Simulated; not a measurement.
# Au5Ti, a composed functional: a self-consistent calculation at fixed positions

Program: an electronic-structure code (development build), plane waves with its own PAW datasets. The cell is a known structure type with other elements put in, at an estimated volume. It was generated, and needn't be a real material.

## Input

Lengths are in Å, energies in eV and positions fractional. Keys for the starting density, mixing and convergence are left out.

```yaml
crystal:
  lattice:
    - [5.285237, 0.0, 0.0]
    - [-2.642618, 4.577151, 0.0]
    - [0.0, 0.0, 4.336434]
  atoms:
    - { symbol: Au, position: [0.3333, 0.6667, 0.0] }
    - { symbol: Au, position: [0.6666, 0.3333, 0.0] }
    - { symbol: Ti, position: [0.0, 0.0, 0.0] }
    - { symbol: Au, position: [0.5, 0.0, 0.5] }
    - { symbol: Au, position: [0.5, 0.5, 0.5] }
    - { symbol: Au, position: [0.0, 0.5, 0.5] }
kpoints:
  mp_grid: { grid: [4, 4, 4], shift: [0.0, 0.0, 0.0] }
magnetization:
  spin_polarized: false
scf:
  occupations: { method: tetrahedron }
  lower_state_search: "off"
hamiltonian:
  pseudopotentials: { kind: paw }
  xc: { exchange: rpw86, correlation: pbe }
basis:
  ecutwfc: 420
```

## Result

- Free energy: -68662.2638 eV per cell, -11443.7106 eV per atom (its zero depends on the PAW datasets)
- Valence electrons: 107
- k-points at the start of the run: 21
- Spin: not polarised

Electrons near each atom are the smooth valence density's integral over a sphere (radii in Å: Au 1.40, Ti 1.40). The spheres may overlap, only waves up to 11 Å⁻¹ are summed, and the values aren't ionic charges.

| Atom | Electrons |
|---|---|
| Au 1 | 18.16 |
| Au 2 | 18.16 |
| Ti 3 | 10.44 |
| Au 4 | 18.24 |
| Au 5 | 18.23 |
| Au 6 | 18.23 |

Long-wave Fourier components of the smooth valence density, as its integral over the cell times exp(-iG·r), in electrons:

| h k l | d, Å | Re | Im |
|---|---|---|---|
| 0 1 0 | 4.577 | -21.1 | 0.00 |
| 1 0 0 | 4.577 | -21.2 | 0.00 |
| 1 -1 0 | 4.577 | -21.2 | 0.00 |
| 0 0 1 | 4.336 | -5.78 | 0.00 |
| 0 1 1 | 3.148 | 7.48 | 0.00 |
| 0 1 -1 | 3.148 | 7.48 | 0.00 |
| 1 0 1 | 3.148 | 7.47 | 0.00 |
| 1 0 -1 | 3.148 | 7.47 | 0.00 |
| 1 -1 1 | 3.148 | 7.47 | 0.00 |
| 1 -1 -1 | 3.148 | 7.47 | 0.00 |
| 1 -2 0 | 2.643 | 16.7 | 0.01 |
| 1 1 0 | 2.643 | 16.7 | 0.01 |
| 2 -1 0 | 2.643 | 16.7 | 0.01 |
| 0 2 0 | 2.289 | 22.9 | 0.00 |

This state isn't known to be the ground state.
